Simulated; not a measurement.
# Sn4Sr2Cu2, r2SCAN0: a self-consistent calculation at fixed positions

Program: an electronic-structure code (development build), plane waves with its own PAW datasets. The cell is strained, with displaced atoms. It was generated, and needn't be a real material.

## Input

Lengths are in Å, energies in eV and positions fractional. Keys for the starting density, mixing and convergence are left out.

```yaml
crystal:
  lattice:
    - [4.469424, 0.063956, -0.005705]
    - [2.097913, -9.59446, 0.016583]
    - [0.005643, 0.008987, -4.302685]
  atoms:
    - { symbol: Sn, position: [0.053106, 0.911608, 0.792663] }
    - { symbol: Sn, position: [0.958862, 0.085965, 0.244497] }
    - { symbol: Sr, position: [0.392863, 0.233063, 0.718846] }
    - { symbol: Sr, position: [0.578318, 0.784155, 0.244485] }
    - { symbol: Sn, position: [0.761166, 0.490423, 0.751499] }
    - { symbol: Sn, position: [0.236483, 0.510648, 0.258976] }
    - { symbol: Cu, position: [0.233118, 0.643725, 0.803945] }
    - { symbol: Cu, position: [0.774162, 0.348318, 0.255879] }
kpoints:
  mp_grid: { grid: [3, 1, 3], shift: [0, 0, 0] }
magnetization:
  spin_polarized: false
scf:
  occupations: { method: fermi_dirac }
hamiltonian:
  pseudopotentials: { kind: paw }
  xc: r2scan0
basis:
  ecutwfc: 500
```

## Result

The hybrid ran on the mesh above. Its free energy and density were then corrected to a 4×2×4 mesh, by adding the change that an r2SCAN run showed between the two meshes.

- Free energy: -44524.7039 eV per cell, -5565.5880 eV per atom (its zero depends on the PAW datasets)
- Valence electrons: 114
- k-points at the start of the run: 5
- Spin: not polarised

Electrons near each atom are the smooth valence density's integral over a sphere (radii in Å: Sn 1.40, Sr 1.40, Cu 1.40). The spheres may overlap, only waves up to 11 Å⁻¹ are summed, and the values aren't ionic charges.

| Atom | Electrons |
|---|---|
| Sn 1 | 12.47 |
| Sn 2 | 12.46 |
| Sr 3 | 8.07 |
| Sr 4 | 8.07 |
| Sn 5 | 12.48 |
| Sn 6 | 12.48 |
| Cu 7 | 18.88 |
| Cu 8 | 18.81 |

Long-wave Fourier components of the smooth valence density, as its integral over the cell times exp(-iG·r), in electrons:

| h k l | d, Å | Re | Im |
|---|---|---|---|
| 0 1 0 | 9.623 | -23.0 | -0.45 |
| 0 2 0 | 4.812 | 9.23 | 0.98 |
| 1 0 0 | 4.380 | 15.2 | -1.85 |
| 1 1 0 | 4.325 | 35.1 | -0.89 |
| 0 0 1 | 4.303 | 6.54 | -1.40 |
| 0 1 -1 | 3.934 | 22.4 | 8.44 |
| 0 1 1 | 3.922 | -22.5 | 6.16 |
| 1 -1 0 | 3.716 | -13.0 | 1.40 |
| 1 2 0 | 3.618 | -12.0 | -1.26 |
| 0 2 -1 | 3.214 | -13.2 | -4.35 |
| 0 3 0 | 3.208 | 5.65 | 3.01 |
| 0 2 1 | 3.201 | 14.4 | -2.21 |
| 1 0 1 | 3.075 | 25.0 | -5.71 |
| 1 0 -1 | 3.064 | -18.3 | -4.09 |

This state isn't known to be the ground state.
